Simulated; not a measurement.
# Ru8Ge8Lu8, a composed functional: a self-consistent calculation at fixed positions

Program: an electronic-structure code (development build), plane waves with its own PAW datasets. The cell is a slab in vacuum. It was generated, and needn't be a real material.

## Input

Lengths are in Å, energies in eV and positions fractional. Keys for the starting density, mixing and convergence are left out.

```yaml
crystal:
  lattice:
    - [7.301581, 0.0, 0.0]
    - [0.224118, 7.855654, 0.0]
    - [0.0, 0.0, 23.82948737]
  atoms:
    - { symbol: Ru, position: [0.567924, 0.327025, 0.43470162] }
    - { symbol: Ru, position: [0.564333, 0.593687, 0.58993142] }
    - { symbol: Ru, position: [0.07094, 0.595473, 0.48520275] }
    - { symbol: Ru, position: [0.05833, 0.889932, 0.6339484] }
    - { symbol: Ru, position: [0.940204, 0.686987, 0.36172173] }
    - { symbol: Ru, position: [0.931073, 0.962733, 0.51161644] }
    - { symbol: Ru, position: [0.453944, 0.95208, 0.41057462] }
    - { symbol: Ru, position: [0.430667, 0.234374, 0.5555246] }
    - { symbol: Ge, position: [0.613143, 0.057428, 0.48805483] }
    - { symbol: Ge, position: [0.610347, 0.340721, 0.64329908] }
    - { symbol: Ge, position: [0.104996, 0.867027, 0.42873113] }
    - { symbol: Ge, position: [0.106744, 0.136177, 0.5769365] }
    - { symbol: Ge, position: [0.895223, 0.414479, 0.40856568] }
    - { symbol: Ge, position: [0.890401, 0.693981, 0.56526413] }
    - { symbol: Ge, position: [0.376747, 0.219882, 0.35670092] }
    - { symbol: Ge, position: [0.394387, 0.487569, 0.50359896] }
    - { symbol: Lu, position: [0.315525, 0.561604, 0.38247312] }
    - { symbol: Lu, position: [0.310047, 0.838249, 0.53377636] }
    - { symbol: Lu, position: [0.818991, 0.063682, 0.38347226] }
    - { symbol: Lu, position: [0.814426, 0.35666, 0.53654093] }
    - { symbol: Lu, position: [0.18956, 0.19908, 0.45704189] }
    - { symbol: Lu, position: [0.193511, 0.484447, 0.60596638] }
    - { symbol: Lu, position: [0.692038, 0.704101, 0.46139306] }
    - { symbol: Lu, position: [0.68562, 0.99262, 0.6091411] }
kpoints:
  mp_grid: { grid: [3, 3, 1], shift: [0.0, 0.0, 0.0] }
magnetization:
  spin_polarized: false
scf:
  occupations: { method: gaussian, width: 0.01 }
  lower_state_search: "off"
hamiltonian:
  pseudopotentials: { kind: paw }
  xc: { exchange: { rpw86: 0.49, rpbe: 0.51 }, correlation: lda }
efield:
  axis: 3
  dipole_correction: true
basis:
  ecutwfc: 420
```

## Result

- Free energy: -201261.6325 eV per cell, -8385.9014 eV per atom (its zero depends on the PAW datasets)
- Energy extrapolated to zero smearing: -201261.6313 eV per cell
- Valence electrons: 440
- k-points at the start of the run: 5
- Spin: not polarised

Electrons near each atom are the smooth valence density's integral over a sphere (radii in Å: Ru 1.40, Ge 1.40, Lu 1.40). The spheres may overlap, only waves up to 11 Å⁻¹ are summed, and the values aren't ionic charges.

| Atom | Electrons |
|---|---|
| Ru 1 | 15.42 |
| Ru 2 | 15.26 |
| Ru 3 | 15.41 |
| Ru 4 | 15.07 |
| Ru 5 | 15.10 |
| Ru 6 | 15.47 |
| Ru 7 | 15.29 |
| Ru 8 | 15.43 |
| Ge 9 | 13.57 |
| Ge 10 | 13.00 |
| Ge 11 | 13.38 |
| Ge 12 | 13.35 |
| Ge 13 | 13.18 |
| Ge 14 | 13.39 |
| Ge 15 | 13.03 |
| Ge 16 | 13.59 |
| Lu 17 | 22.88 |
| Lu 18 | 22.98 |
| Lu 19 | 22.87 |
| Lu 20 | 23.01 |
| Lu 21 | 23.03 |
| Lu 22 | 22.89 |
| Lu 23 | 23.01 |
| Lu 24 | 22.88 |

Long-wave Fourier components of the smooth valence density, as its integral over the cell times exp(-iG·r), in electrons:

| h k l | d, Å | Re | Im |
|---|---|---|---|
| 0 0 1 | 23.829 | -375 | -7.71 |
| 0 0 2 | 11.915 | 215 | 9.10 |
| 0 0 3 | 7.943 | -44.2 | -2.85 |
| 0 1 0 | 7.856 | -1.10 | -4.23 |
| 0 1 1 | 7.461 | 0.89 | 1.88 |
| 0 1 -1 | 7.461 | 0.56 | 2.98 |
| 1 0 0 | 7.299 | 1.30 | 0.55 |
| 1 0 1 | 6.979 | -7.48 | -1.94 |
| 1 0 -1 | 6.979 | 5.67 | 1.79 |
| 0 1 2 | 6.558 | 0.45 | 4.21 |
| 0 1 -2 | 6.558 | -0.40 | -1.18 |
| 1 0 2 | 6.224 | 7.18 | 0.56 |
| 1 0 -2 | 6.224 | -7.31 | -2.60 |
| 0 0 4 | 5.957 | -63.5 | -6.57 |

This state isn't known to be the ground state.
